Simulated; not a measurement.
# I8Ti2, a composed functional: a self-consistent calculation at fixed positions

Program: an electronic-structure code (development build), plane waves with its own PAW datasets. The cell matches entry 1535694 of the Crystallography Open Database, at 0.997 times its volume per atom.

## Input

Lengths are in Å, energies in eV and positions fractional. Keys for the starting density, mixing and convergence are left out.

```yaml
crystal:
  lattice:
    - [6.602858, 4.033748, 0.0]
    - [6.602858, -4.033748, 0.0]
    - [0.077738, 0.0, -6.852186]
  atoms:
    - { symbol: I, position: [0.25769, 0.99429, 0.6023] }
    - { symbol: I, position: [0.00571, 0.74231, 0.8977] }
    - { symbol: I, position: [0.74231, 0.00571, 0.3977] }
    - { symbol: I, position: [0.99429, 0.25769, 0.1023] }
    - { symbol: I, position: [0.49573, 0.27109, 0.92442] }
    - { symbol: I, position: [0.72891, 0.50427, 0.57558] }
    - { symbol: I, position: [0.50427, 0.72891, 0.07558] }
    - { symbol: I, position: [0.27109, 0.49573, 0.42442] }
    - { symbol: Ti, position: [0.3392, 0.6608, 0.75] }
    - { symbol: Ti, position: [0.6608, 0.3392, 0.25] }
kpoints:
  mp_grid: { grid: [2, 2, 2], shift: [0, 0, 0] }
magnetization:
  spin_polarized: false
scf:
  occupations: { method: fermi_dirac, width: 0.0154 }
hamiltonian:
  pseudopotentials: { kind: paw }
  xc: { exchange: pbe, correlation: pbe, exx: { coeff: 0.072 } }
basis:
  ecutwfc: 420
```

## Result

The hybrid ran on the mesh above. Its free energy and density were then corrected to a 3×3×3 mesh, by adding the change that a PBE run showed between the two meshes.

- Free energy: -65118.2308 eV per cell, -6511.8231 eV per atom (its zero depends on the PAW datasets)
- Valence electrons: 160
- k-points at the start of the run: 6
- Spin: not polarised

Electrons near each atom are the smooth valence density's integral over a sphere (radii in Å: I 1.40, Ti 1.40). The spheres may overlap, only waves up to 11 Å⁻¹ are summed, and the values aren't ionic charges.

| Atom | Electrons |
|---|---|
| I 1 | 15.11 |
| I 2 | 15.11 |
| I 3 | 15.11 |
| I 4 | 15.11 |
| I 5 | 15.12 |
| I 6 | 15.12 |
| I 7 | 15.12 |
| I 8 | 15.12 |
| Ti 9 | 10.80 |
| Ti 10 | 10.80 |

Long-wave Fourier components of the smooth valence density, as its integral over the cell times exp(-iG·r), in electrons:

| h k l | d, Å | Re | Im |
|---|---|---|---|
| 0 1 0 | 6.884 | -16.7 | 0.00 |
| 1 0 0 | 6.884 | -16.7 | 0.00 |
| 1 1 0 | 6.602 | 26.6 | 0.00 |
| 0 1 1 | 4.871 | -22.9 | 0.00 |
| 1 0 1 | 4.871 | 22.9 | 0.00 |
| 0 1 -1 | 4.842 | 19.0 | 0.00 |
| 1 0 -1 | 4.842 | -19.0 | 0.00 |
| 1 -1 0 | 4.034 | -4.04 | 0.00 |
| 1 2 0 | 3.864 | -10.9 | 0.00 |
| 2 1 0 | 3.864 | -10.9 | 0.00 |
| 1 -1 1 | 3.476 | 33.2 | 0.00 |
| 1 -1 -1 | 3.476 | -33.2 | 0.00 |
| 0 2 0 | 3.442 | -6.11 | 0.00 |
| 2 0 0 | 3.442 | -6.11 | 0.00 |

This state isn't known to be the ground state.
